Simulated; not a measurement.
# MgCl2, a composed functional: a self-consistent calculation at fixed positions

Program: an electronic-structure code (development build), plane waves with its own PAW datasets. The cell is a known structure type with other elements put in, then strained and with its atoms displaced. It was generated, and needn't be a real material.

## Input

Lengths are in Å, energies in eV and positions fractional. Keys for the starting density, mixing and convergence are left out.

```yaml
crystal:
  lattice:
    - [3.626752, 0.010923, 0.00949]
    - [-1.803917, 3.16016, -0.005165]
    - [0.015771, -0.000807, 6.008047]
  atoms:
    - { symbol: Mg, position: [0.021229, 0.012918, 0.987558] }
    - { symbol: Cl, position: [0.296297, 0.667505, 0.234203] }
    - { symbol: Cl, position: [0.578664, 0.259314, 0.732168] }
kpoints:
  mp_grid: { grid: [4, 4, 2], shift: [0, 0, 0] }
magnetization:
  spin_polarized: false
scf:
  occupations: { method: gaussian, width: 0.1547 }
hamiltonian:
  pseudopotentials: { kind: paw }
  xc:
    exchange: pbe
    correlation: pbe
    exx: { coeff: 0.33, omega: 0.284 }
basis:
  ecutwfc: 420
```

## Result

The hybrid ran on the mesh above. Its free energy and density were then corrected to a 6×6×3 mesh, by adding the change that a PBE run showed between the two meshes.

- Free energy: -4090.4561 eV per cell, -1363.4854 eV per atom (its zero depends on the PAW datasets)
- Valence electrons: 24
- k-points at the start of the run: 20
- Spin: not polarised

Electrons near each atom are the smooth valence density's integral over a sphere (radii in Å: Mg 1.40, Cl 1.28). The spheres may overlap, only waves up to 11 Å⁻¹ are summed, and the values aren't ionic charges.

| Atom | Electrons |
|---|---|
| Mg 1 | 8.91 |
| Cl 2 | 6.26 |
| Cl 3 | 6.27 |

Long-wave Fourier components of the smooth valence density, as its integral over the cell times exp(-iG·r), in electrons:

| h k l | d, Å | Re | Im |
|---|---|---|---|
| 0 0 1 | 6.008 | 8.62 | 0.69 |
| 0 1 0 | 3.166 | 5.07 | -1.09 |
| 1 0 0 | 3.155 | 2.67 | -2.84 |
| 1 -1 0 | 3.139 | 2.96 | -1.09 |
| 0 0 2 | 3.004 | 0.05 | -0.39 |
| 0 1 -1 | 2.801 | 0.69 | -1.88 |
| 0 1 1 | 2.800 | 12.6 | 1.98 |
| 1 0 1 | 2.798 | 2.48 | -2.82 |
| 1 0 -1 | 2.788 | 11.3 | -0.07 |
| 1 -1 1 | 2.787 | 11.8 | 1.54 |
| 1 -1 -1 | 2.777 | 1.54 | -1.22 |
| 1 0 2 | 2.180 | 7.91 | 1.38 |
| 0 1 -2 | 2.179 | 6.80 | -1.43 |
| 0 1 2 | 2.179 | 7.11 | 0.94 |

This state isn't known to be the ground state.
